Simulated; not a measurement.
# Sc6Ir2C8, r2SCAN: a self-consistent calculation at fixed positions

Program: an electronic-structure code (development build), plane waves with its own PAW datasets. The cell is a known structure type with other elements put in, at an estimated volume. It was generated, and needn't be a real material.

## Input

Lengths are in Å, energies in eV and positions fractional. Keys for the starting density, mixing and convergence are left out.

```yaml
crystal:
  lattice:
    - [0.0, 4.516387, 0.0]
    - [6.44141, -2.258194, 0.0]
    - [1.74133, 0.0, -6.468062]
  atoms:
    - { symbol: Sc, position: [0.5, 0.0, 0.0] }
    - { symbol: Sc, position: [0.5, 0.0, 0.5] }
    - { symbol: Sc, position: [0.18996, 0.37992, 0.9041] }
    - { symbol: Sc, position: [0.81004, 0.62008, 0.0959] }
    - { symbol: Sc, position: [0.19208, 0.38416, 0.4024] }
    - { symbol: Sc, position: [0.80792, 0.61584, 0.5976] }
    - { symbol: Ir, position: [0.99968, 0.99936, 0.7379] }
    - { symbol: Ir, position: [0.00032, 0.00064, 0.2621] }
    - { symbol: C, position: [0.7906, 0.2568, 0.685] }
    - { symbol: C, position: [0.5338, 0.7432, 0.315] }
    - { symbol: C, position: [0.2094, 0.7432, 0.315] }
    - { symbol: C, position: [0.4662, 0.2568, 0.685] }
    - { symbol: C, position: [0.5326, 0.7414, 0.814] }
    - { symbol: C, position: [0.7912, 0.2586, 0.186] }
    - { symbol: C, position: [0.4674, 0.2586, 0.186] }
    - { symbol: C, position: [0.2088, 0.7414, 0.814] }
kpoints:
  mp_grid: { grid: [4, 3, 3], shift: [0.5, 0.0, 0.5] }
magnetization:
  spin_polarized: false
scf:
  occupations: { method: fermi_dirac, width: 0.1444 }
  lower_state_search: "off"
hamiltonian:
  pseudopotentials: { kind: paw }
  xc: r2scan
basis:
  ecutwfc: 500
```

## Result

- Free energy: -38764.2817 eV per cell, -2422.7676 eV per atom (its zero depends on the PAW datasets)
- Energy extrapolated to zero smearing: -38764.1095 eV per cell
- Valence electrons: 132
- k-points at the start of the run: 18
- Spin: not polarised

Electrons near each atom are the smooth valence density's integral over a sphere (radii in Å: Sc 1.40, Ir 1.40, C 1.06). The spheres may overlap, only waves up to 11 Å⁻¹ are summed, and the values aren't ionic charges.

| Atom | Electrons |
|---|---|
| Sc 1 | 9.85 |
| Sc 2 | 9.95 |
| Sc 3 | 9.79 |
| Sc 4 | 9.79 |
| Sc 5 | 9.82 |
| Sc 6 | 9.82 |
| Ir 7 | 16.28 |
| Ir 8 | 16.28 |
| C 9 | 4.11 |
| C 10 | 4.11 |
| C 11 | 4.11 |
| C 12 | 4.11 |
| C 13 | 4.11 |
| C 14 | 4.11 |
| C 15 | 4.11 |
| C 16 | 4.11 |

Long-wave Fourier components of the smooth valence density, as its integral over the cell times exp(-iG·r), in electrons:

| h k l | d, Å | Re | Im |
|---|---|---|---|
| 0 0 1 | 6.468 | -2.25 | 0.00 |
| 0 1 0 | 6.220 | 19.4 | 0.00 |
| 0 1 1 | 5.211 | -2.06 | 0.00 |
| 1 0 0 | 4.245 | 12.6 | 0.00 |
| 1 -1 0 | 4.245 | 12.6 | 0.00 |
| 0 1 -1 | 3.994 | -1.75 | 0.00 |
| 1 0 1 | 3.703 | -1.76 | 0.00 |
| 1 -1 -1 | 3.703 | -1.76 | 0.00 |
| 1 -1 1 | 3.413 | -1.33 | 0.00 |
| 1 0 -1 | 3.413 | -1.33 | 0.00 |
| 0 0 2 | 3.234 | -12.2 | 0.00 |
| 0 1 2 | 3.234 | -11.4 | 0.00 |
| 0 2 1 | 3.140 | -1.97 | 0.00 |
| 0 2 0 | 3.110 | 16.6 | 0.00 |

This state isn't known to be the ground state.
